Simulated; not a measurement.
# BrNC7H4, r2SCAN: a self-consistent calculation at fixed positions

Program: an electronic-structure code (development build), plane waves with its own PAW datasets. The cell is a slab in vacuum. It was generated, and needn't be a real material.

## Input

Lengths are in Å, energies in eV and positions fractional. Keys for the starting density, mixing and convergence are left out.

```yaml
crystal:
  lattice:
    - [4.153575, 0.0, 0.0]
    - [0.329526, -6.319637, 0.0]
    - [0.0, 0.0, 23.09125689]
  atoms:
    - { symbol: Br, position: [0.565537, 0.136079, 0.4938466] }
    - { symbol: "N", position: [0.771196, 0.471034, 0.58838537] }
    - { symbol: C, position: [0.042257, 0.667239, 0.37023755] }
    - { symbol: C, position: [0.140729, 0.933995, 0.63189531] }
    - { symbol: C, position: [0.128952, 0.616231, 0.42705744] }
    - { symbol: H, position: [0.067453, 0.994517, 0.58534989] }
    - { symbol: H, position: [0.043137, 0.453399, 0.44160126] }
    - { symbol: C, position: [0.303224, 0.016975, 0.38202796] }
    - { symbol: C, position: [0.291857, 0.756431, 0.4651799] }
    - { symbol: H, position: [0.366108, 0.173249, 0.36810469] }
    - { symbol: H, position: [0.351744, 0.68557, 0.5124247] }
    - { symbol: C, position: [0.367652, 0.940122, 0.43780637] }
    - { symbol: C, position: [0.925051, 0.603273, 0.61685535] }
kpoints:
  mp_grid: { grid: [4, 3, 1], shift: [0.5, 0.5, 0.0] }
magnetization:
  spin_polarized: false
scf:
  occupations: { method: fermi_dirac }
  lower_state_search: "off"
hamiltonian:
  pseudopotentials: { kind: paw }
  xc: r2scan
efield:
  axis: 3
  dipole_correction: true
basis:
  ecutwfc: 500
```

## Result

- Free energy: -4985.1004 eV per cell, -383.4693 eV per atom (its zero depends on the PAW datasets)
- Energy extrapolated to zero smearing: -4985.0565 eV per cell
- Valence electrons: 44
- k-points at the start of the run: 6
- Spin: not polarised

Electrons near each atom are the smooth valence density's integral over a sphere (radii in Å: Br 1.40, N 1.02, C 1.06, H 0.66). The spheres may overlap, only waves up to 11 Å⁻¹ are summed, and the values aren't ionic charges.

| Atom | Electrons |
|---|---|
| Br 1 | 6.13 |
| N 2 | 4.99 |
| C 3 | 3.56 |
| C 4 | 3.11 |
| C 5 | 4.58 |
| H 6 | 0.79 |
| H 7 | 0.77 |
| C 8 | 4.01 |
| C 9 | 4.44 |
| H 10 | 0.85 |
| H 11 | 0.72 |
| C 12 | 4.49 |
| C 13 | 4.03 |

Long-wave Fourier components of the smooth valence density, as its integral over the cell times exp(-iG·r), in electrons:

| h k l | d, Å | Re | Im |
|---|---|---|---|
| 0 0 1 | 23.091 | -36.8 | -2.25 |
| 0 0 2 | 11.546 | 19.3 | 4.13 |
| 0 0 3 | 7.697 | -1.06 | -5.45 |
| 0 1 0 | 6.320 | 2.09 | 7.93 |
| 0 1 1 | 6.096 | -0.43 | -8.83 |
| 0 1 -1 | 6.096 | -3.35 | -3.02 |
| 0 0 4 | 5.773 | -9.56 | 6.26 |
| 0 1 2 | 5.543 | -1.15 | 6.30 |
| 0 1 -2 | 5.543 | 4.45 | -3.90 |
| 0 1 3 | 4.884 | 1.83 | -2.50 |
| 0 1 -3 | 4.884 | -5.88 | 9.21 |
| 0 0 5 | 4.618 | 10.1 | -6.71 |
| 0 1 4 | 4.262 | -1.19 | -0.65 |
| 0 1 -4 | 4.262 | 7.74 | -10.1 |

This state isn't known to be the ground state.
